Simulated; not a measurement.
# P10Ce2, r2SCAN: a self-consistent calculation at fixed positions

Program: an electronic-structure code (development build), plane waves with its own PAW datasets. The cell matches entry 1533351 of the Crystallography Open Database, at 1.015 times its volume per atom.

## Input

Lengths are in Å, energies in eV and positions fractional. Keys for the starting density, mixing and convergence are left out.

```yaml
crystal:
  lattice:
    - [4.938081, 0.0, 0.0]
    - [0.0, 9.669164, 0.0]
    - [-1.369123, 0.0, 5.370101]
  atoms:
    - { symbol: P, position: [0.8804, 0.0901, 0.5395] }
    - { symbol: P, position: [0.1196, 0.5901, 0.4605] }
    - { symbol: P, position: [0.1196, 0.9099, 0.4605] }
    - { symbol: P, position: [0.8804, 0.4099, 0.5395] }
    - { symbol: Ce, position: [0.4673, 0.25, 0.13389] }
    - { symbol: Ce, position: [0.5327, 0.75, 0.86611] }
    - { symbol: P, position: [0.7918, 0.03809, 0.8947] }
    - { symbol: P, position: [0.2082, 0.53809, 0.1053] }
    - { symbol: P, position: [0.2082, 0.96191, 0.1053] }
    - { symbol: P, position: [0.7918, 0.46191, 0.8947] }
    - { symbol: P, position: [0.2113, 0.25, 0.5806] }
    - { symbol: P, position: [0.7887, 0.75, 0.4194] }
kpoints:
  mp_grid: { grid: [4, 2, 4], shift: [0.5, 0.0, 0.0] }
magnetization:
  spin_polarized: false
scf:
  occupations: { method: fermi_dirac }
  lower_state_search: standard
hamiltonian:
  pseudopotentials: { kind: paw }
  xc: r2scan
basis:
  ecutwfc: 500
```

## Result

- Free energy: -20778.2768 eV per cell, -1731.5231 eV per atom (its zero depends on the PAW datasets)
- Energy extrapolated to zero smearing: -20778.0313 eV per cell
- Valence electrons: 74
- k-points at the start of the run: 16
- Spin: not polarised

Electrons near each atom are the smooth valence density's integral over a sphere (radii in Å: P 1.39, Ce 1.40). The spheres may overlap, only waves up to 11 Å⁻¹ are summed, and the values aren't ionic charges.

| Atom | Electrons |
|---|---|
| P 1 | 4.87 |
| P 2 | 4.87 |
| P 3 | 4.87 |
| P 4 | 4.87 |
| Ce 5 | 9.22 |
| Ce 6 | 9.22 |
| P 7 | 4.71 |
| P 8 | 4.71 |
| P 9 | 4.71 |
| P 10 | 4.71 |
| P 11 | 4.71 |
| P 12 | 4.71 |

Long-wave Fourier components of the smooth valence density, as its integral over the cell times exp(-iG·r), in electrons:

| h k l | d, Å | Re | Im |
|---|---|---|---|
| 0 0 1 | 5.370 | 2.54 | 0.00 |
| 0 2 0 | 4.835 | -4.92 | 0.00 |
| 1 0 0 | 4.785 | -0.88 | 0.00 |
| 0 1 1 | 4.695 | -4.73 | 0.00 |
| 0 1 -1 | 4.695 | 4.73 | 0.00 |
| 1 1 0 | 4.289 | -1.58 | 0.00 |
| 1 -1 0 | 4.289 | 1.58 | 0.00 |
| 1 0 -1 | 4.113 | -7.69 | 0.00 |
| 1 1 -1 | 3.784 | -10.1 | 0.00 |
| 1 -1 -1 | 3.784 | 10.1 | 0.00 |
| 0 2 1 | 3.593 | -0.57 | 0.00 |
| 0 2 -1 | 3.593 | -0.57 | 0.00 |
| 1 2 0 | 3.401 | 14.4 | 0.00 |
| 1 -2 0 | 3.401 | 14.4 | 0.00 |

This state isn't known to be the ground state.
